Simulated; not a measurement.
# Rh3NdB, LDA with spin-orbit coupling: a self-consistent calculation at fixed positions

Program: an electronic-structure code (development build), plane waves with its own PAW datasets. The cell is strained, with displaced atoms. It was generated, and needn't be a real material.

## Input

Lengths are in Å, energies in eV and positions fractional. Keys for the starting density, mixing and convergence are left out.

```yaml
crystal:
  lattice:
    - [4.019244, 0.015821, -0.002133]
    - [0.015821, 4.112045, -0.071829]
    - [-0.002133, -0.071829, 4.346497]
  atoms:
    - { symbol: Rh, position: [0.978861, 0.472397, 0.45677], spin: 1, spin_axis: [-0.00049, -0.01652, 0.99986] }
    - { symbol: Rh, position: [0.470922, 0.043257, 0.473325], spin: 1, spin_axis: [-0.00049, -0.01652, 0.99986] }
    - { symbol: Rh, position: [0.489911, 0.540987, 0.032133], spin: 1, spin_axis: [-0.00049, -0.01652, 0.99986] }
    - { symbol: Nd, position: [0.997328, 0.009527, 0.976292], spin: 3, spin_axis: [-0.00049, -0.01652, 0.99986] }
    - { symbol: B, position: [0.510613, 0.495692, 0.552627] }
kpoints:
  mp_grid: { grid: [5, 5, 4], shift: [0.0, 0.0, 0.0] }
magnetization:
  noncollinear: true
  spin_orbit: true
scf:
  occupations: { method: fermi_dirac }
hamiltonian:
  pseudopotentials: { kind: paw_fr }
  xc: lda
basis:
  ecutwfc: 420
```

## Result

- Free energy: -26144.3283 eV per cell, -5228.8657 eV per atom (its zero depends on the PAW datasets)
- Energy extrapolated to zero smearing: -26144.1365 eV per cell
- Valence electrons: 68
- k-points at the start of the run: 100
- Spin: spinor wavefunctions
- Total spin moment of the cell: about (-0.6, 2.2, 1.1) μB

Electrons near each atom are the smooth valence density's integral over a sphere (radii in Å: Rh 1.40, Nd 1.40, B 1.15). The spheres may overlap, only waves up to 11 Å⁻¹ are summed, and the values aren't ionic charges. The spin moments are the program's own, under a smooth weight round each atom that overlaps its neighbours', so an atom can show some of a neighbour's spin and they needn't add up to the total.

| Atom | Electrons | Spin moment (x, y, z), μB |
|---|---|---|
| Rh 1 | 16.69 | 0.03, -0.09, -0.05 |
| Rh 2 | 16.67 | 0.02, -0.09, -0.05 |
| Rh 3 | 16.54 | 0.03, -0.11, -0.06 |
| Nd 4 | 11.77 | -0.62, 2.29, 1.20 |
| B 5 | 3.61 | 0.01, -0.02, -0.01 |

Long-wave Fourier components of the smooth valence density, as its integral over the cell times exp(-iG·r), in electrons:

| h k l | d, Å | Re | Im |
|---|---|---|---|
| 0 0 1 | 4.345 | -5.68 | -6.51 |
| 0 1 0 | 4.110 | -5.92 | -3.08 |
| 1 0 0 | 4.019 | -5.89 | -1.17 |
| 0 1 -1 | 3.038 | -2.04 | 3.34 |
| 1 0 -1 | 2.951 | -2.49 | -1.65 |
| 1 0 1 | 2.949 | -2.74 | 1.39 |
| 0 1 1 | 2.936 | -2.81 | 10.5 |
| 1 1 0 | 2.885 | -2.55 | -4.52 |
| 1 -1 0 | 2.862 | -2.37 | -0.57 |
| 1 1 -1 | 2.431 | 29.5 | -3.02 |
| 1 -1 1 | 2.416 | 27.6 | 9.50 |
| 1 1 1 | 2.377 | 27.0 | 2.77 |
| 1 -1 -1 | 2.365 | 26.9 | 3.55 |
| 0 0 2 | 2.172 | 24.6 | 4.02 |

This state isn't known to be the ground state. An open f shell has many self-consistent states, and a run often ends in a higher one.
